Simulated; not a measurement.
# Ca2H2Br2, PBE: a self-consistent calculation at fixed positions

Program: an electronic-structure code (development build), plane waves with its own PAW datasets. The cell is a known structure type with other elements put in, then strained and with its atoms displaced. It was generated, and needn't be a real material.

## Input

Lengths are in Å, energies in eV and positions fractional. Keys for the starting density, mixing and convergence are left out.

```yaml
crystal:
  lattice:
    - [4.207988, -0.161283, 0.000203]
    - [-0.161283, 4.163705, 0.05845]
    - [0.000348, 0.100164, 7.049907]
  atoms:
    - { symbol: Ca, position: [0.995075, 0.494688, 0.148755] }
    - { symbol: Ca, position: [0.488486, 0.011353, 0.835125] }
    - { symbol: H, position: [0.972245, 0.98576, 0.993957] }
    - { symbol: H, position: [0.489969, 0.504144, 0.004527] }
    - { symbol: Br, position: [0.986818, 0.509091, 0.68077] }
    - { symbol: Br, position: [0.524486, 0.028881, 0.307244] }
kpoints:
  mp_grid: { grid: [4, 4, 3], shift: [0.0, 0.5, 0.0] }
magnetization:
  spin_polarized: false
scf:
  occupations: { method: fermi_dirac }
  lower_state_search: "off"
hamiltonian:
  pseudopotentials: { kind: paw }
  xc: pbe
basis:
  ecutwfc: 420
```

## Result

- Free energy: -9239.3923 eV per cell, -1539.8987 eV per atom (its zero depends on the PAW datasets)
- Energy extrapolated to zero smearing: -9239.3923 eV per cell
- Valence electrons: 36
- k-points at the start of the run: 24
- Spin: not polarised

Electrons near each atom are the smooth valence density's integral over a sphere (radii in Å: Ca 1.40, H 0.66, Br 1.40). The spheres may overlap, only waves up to 11 Å⁻¹ are summed, and the values aren't ionic charges.

| Atom | Electrons |
|---|---|
| Ca 1 | 8.38 |
| Ca 2 | 8.35 |
| H 3 | 0.66 |
| H 4 | 0.66 |
| Br 5 | 6.11 |
| Br 6 | 6.11 |

Long-wave Fourier components of the smooth valence density, as its integral over the cell times exp(-iG·r), in electrons:

| h k l | d, Å | Re | Im |
|---|---|---|---|
| 0 0 1 | 7.048 | 6.91 | 0.31 |
| 1 0 0 | 4.199 | 0.04 | 0.90 |
| 0 1 0 | 4.153 | -0.09 | -1.19 |
| 0 1 1 | 3.623 | -0.93 | 3.50 |
| 1 0 1 | 3.610 | 1.09 | -3.84 |
| 1 0 -1 | 3.604 | -0.56 | 3.10 |
| 0 1 -1 | 3.535 | 0.36 | -3.74 |
| 0 0 2 | 3.524 | -8.20 | -0.85 |
| 1 -1 0 | 3.073 | -15.6 | -1.15 |
| 1 1 0 | 2.845 | -14.1 | 0.66 |
| 1 -1 -1 | 2.838 | -3.30 | 0.07 |
| 1 -1 1 | 2.797 | -1.48 | -0.21 |
| 0 1 2 | 2.725 | -0.65 | 13.5 |
| 1 0 2 | 2.701 | 1.55 | -12.8 |

This state isn't known to be the ground state.
